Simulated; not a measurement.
# K2Br6Li, B3LYP: a self-consistent calculation at fixed positions

Program: an electronic-structure code (development build), plane waves with its own PAW datasets. The cell is a known structure type with other elements put in, at an estimated volume. It was generated, and needn't be a real material.

## Input

Lengths are in Å, energies in eV and positions fractional. Keys for the starting density, mixing and convergence are left out.

```yaml
crystal:
  lattice:
    - [0.0, 5.393451, 5.393451]
    - [5.393451, 0.0, 5.393451]
    - [5.393451, 5.393451, 0.0]
  atoms:
    - { symbol: K, position: [0.25, 0.25, 0.25] }
    - { symbol: K, position: [0.75, 0.75, 0.75] }
    - { symbol: Br, position: [0.75, 0.25, 0.25] }
    - { symbol: Br, position: [0.25, 0.75, 0.25] }
    - { symbol: Br, position: [0.25, 0.75, 0.75] }
    - { symbol: Br, position: [0.75, 0.25, 0.75] }
    - { symbol: Br, position: [0.25, 0.25, 0.75] }
    - { symbol: Br, position: [0.75, 0.75, 0.25] }
    - { symbol: Li, position: [0.0, 0.0, 0.0] }
kpoints:
  mp_grid: { grid: [2, 2, 2], shift: [0, 0, 0] }
magnetization:
  spin_polarized: false
scf:
  occupations: { method: methfessel_paxton, width: 0.0405 }
hamiltonian:
  pseudopotentials: { kind: paw }
  xc: b3lyp
basis:
  ecutwfc: 420
```

## Result

The hybrid ran on the mesh above. Its free energy and density were then corrected to a 3×3×3 mesh, by adding the change that a BLYP run showed between the two meshes.

- Free energy: -20064.0803 eV per cell, -2229.3423 eV per atom (its zero depends on the PAW datasets)
- Valence electrons: 63
- k-points at the start of the run: 3
- Spin: not polarised

Electrons near each atom are the smooth valence density's integral over a sphere (radii in Å: K 1.40, Br 1.40, Li 1.40). The spheres may overlap, only waves up to 11 Å⁻¹ are summed, and the values aren't ionic charges.

| Atom | Electrons |
|---|---|
| K 1 | 7.76 |
| K 2 | 7.76 |
| Br 3 | 5.91 |
| Br 4 | 5.91 |
| Br 5 | 5.91 |
| Br 6 | 5.91 |
| Br 7 | 5.91 |
| Br 8 | 5.91 |
| Li 9 | 2.62 |

Long-wave Fourier components of the smooth valence density, as its integral over the cell times exp(-iG·r), in electrons:

| h k l | d, Å | Re | Im |
|---|---|---|---|
| 0 0 1 | 6.228 | 2.47 | 0.00 |
| 0 1 0 | 6.228 | 2.47 | 0.00 |
| 1 0 0 | 6.228 | 2.47 | 0.00 |
| 1 1 1 | 6.228 | 2.47 | 0.00 |
| 0 1 1 | 5.394 | -1.04 | 0.00 |
| 1 0 1 | 5.394 | -1.04 | 0.00 |
| 1 1 0 | 5.394 | -1.04 | 0.00 |
| 0 1 -1 | 3.814 | 5.90 | 0.00 |
| 1 0 -1 | 3.814 | 5.90 | 0.00 |
| 1 1 2 | 3.814 | 5.90 | 0.00 |
| 1 2 1 | 3.814 | 5.90 | 0.00 |
| 1 -1 0 | 3.814 | 5.90 | 0.00 |
| 2 1 1 | 3.814 | 5.90 | 0.00 |
| 0 1 2 | 3.252 | 1.87 | 0.00 |

This state isn't known to be the ground state.
